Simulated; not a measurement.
# H8F2N2Ga, a composed functional: a self-consistent calculation at fixed positions

Program: an electronic-structure code (development build), plane waves with its own PAW datasets. The cell is a crystal's, with a point defect. It was generated, and needn't be a real material.

## Input

Lengths are in Å, energies in eV and positions fractional. Keys for the starting density, mixing and convergence are left out.

```yaml
crystal:
  lattice:
    - [2.345527, 4.084055, -0.003961]
    - [-2.352953, 4.088342, -0.002922]
    - [-0.001677, -0.006413, 7.61098]
  atoms:
    - { symbol: H, position: [0.453784, 0.092334, 0.431762] }
    - { symbol: H, position: [0.923043, 0.537706, 0.925091] }
    - { symbol: H, position: [0.45685, 0.451346, 0.431412] }
    - { symbol: H, position: [0.553435, 0.929168, 0.927162] }
    - { symbol: H, position: [0.073553, 0.457533, 0.429365] }
    - { symbol: H, position: [0.554003, 0.541162, 0.9218] }
    - { symbol: H, position: [0.335088, 0.337517, 0.219601] }
    - { symbol: H, position: [0.664896, 0.668008, 0.711597] }
    - { symbol: F, position: [0.335481, 0.326503, 0.994969] }
    - { symbol: F, position: [0.66545, 0.66281, 0.505853] }
    - { symbol: "N", position: [0.337669, 0.33999, 0.386272] }
    - { symbol: "N", position: [0.667363, 0.661202, 0.872265] }
    - { symbol: Ga, position: [0.97865, 0.990727, 0.077721] }
kpoints:
  mp_grid: { grid: [5, 5, 3], shift: [0.0, 0.5, 0.5] }
magnetization:
  spin_polarized: false
scf:
  occupations: { method: fermi_dirac }
  lower_state_search: "off"
hamiltonian:
  pseudopotentials: { kind: paw }
  xc: { exchange: { rpbe: 0.33, pbe: 0.67 }, correlation: lyp }
total_charge: -1
basis:
  ecutwfc: 420
```

## Result

- Free energy: -6299.5194 eV per cell, -484.5784 eV per atom (its zero depends on the PAW datasets)
- Energy extrapolated to zero smearing: -6299.4402 eV per cell
- Valence electrons: 46
- k-points at the start of the run: 38
- Spin: not polarised

Electrons near each atom are the smooth valence density's integral over a sphere (radii in Å: H 0.66, F 0.96, N 1.02, Ga 1.40). The spheres may overlap, only waves up to 11 Å⁻¹ are summed, and the values aren't ionic charges.

| Atom | Electrons |
|---|---|
| H 1 | 0.87 |
| H 2 | 0.80 |
| H 3 | 0.99 |
| H 4 | 0.73 |
| H 5 | 0.78 |
| H 6 | 0.94 |
| H 7 | 0.62 |
| H 8 | 0.67 |
| F 9 | 6.68 |
| F 10 | 6.68 |
| N 11 | 5.43 |
| N 12 | 5.38 |
| Ga 13 | 11.78 |

Long-wave Fourier components of the smooth valence density, as its integral over the cell times exp(-iG·r), in electrons:

| h k l | d, Å | Re | Im |
|---|---|---|---|
| 0 0 1 | 7.611 | 10.4 | -4.88 |
| 1 1 0 | 4.086 | -1.77 | 1.91 |
| 0 1 0 | 4.077 | -2.07 | 0.37 |
| 1 0 0 | 4.070 | -2.09 | 1.64 |
| 0 0 2 | 3.805 | 19.4 | 2.09 |
| 1 1 -1 | 3.603 | 1.09 | 11.2 |
| 1 1 1 | 3.598 | 15.6 | 1.16 |
| 0 1 -1 | 3.594 | 15.2 | 0.75 |
| 0 1 1 | 3.593 | 3.51 | -9.18 |
| 1 0 -1 | 3.591 | 14.6 | 1.60 |
| 1 0 1 | 3.587 | 3.36 | -8.21 |
| 1 1 -2 | 2.787 | -1.56 | 12.0 |
| 1 1 2 | 2.783 | -0.30 | -9.30 |
| 0 1 -2 | 2.782 | -1.83 | 10.7 |

This state isn't known to be the ground state.
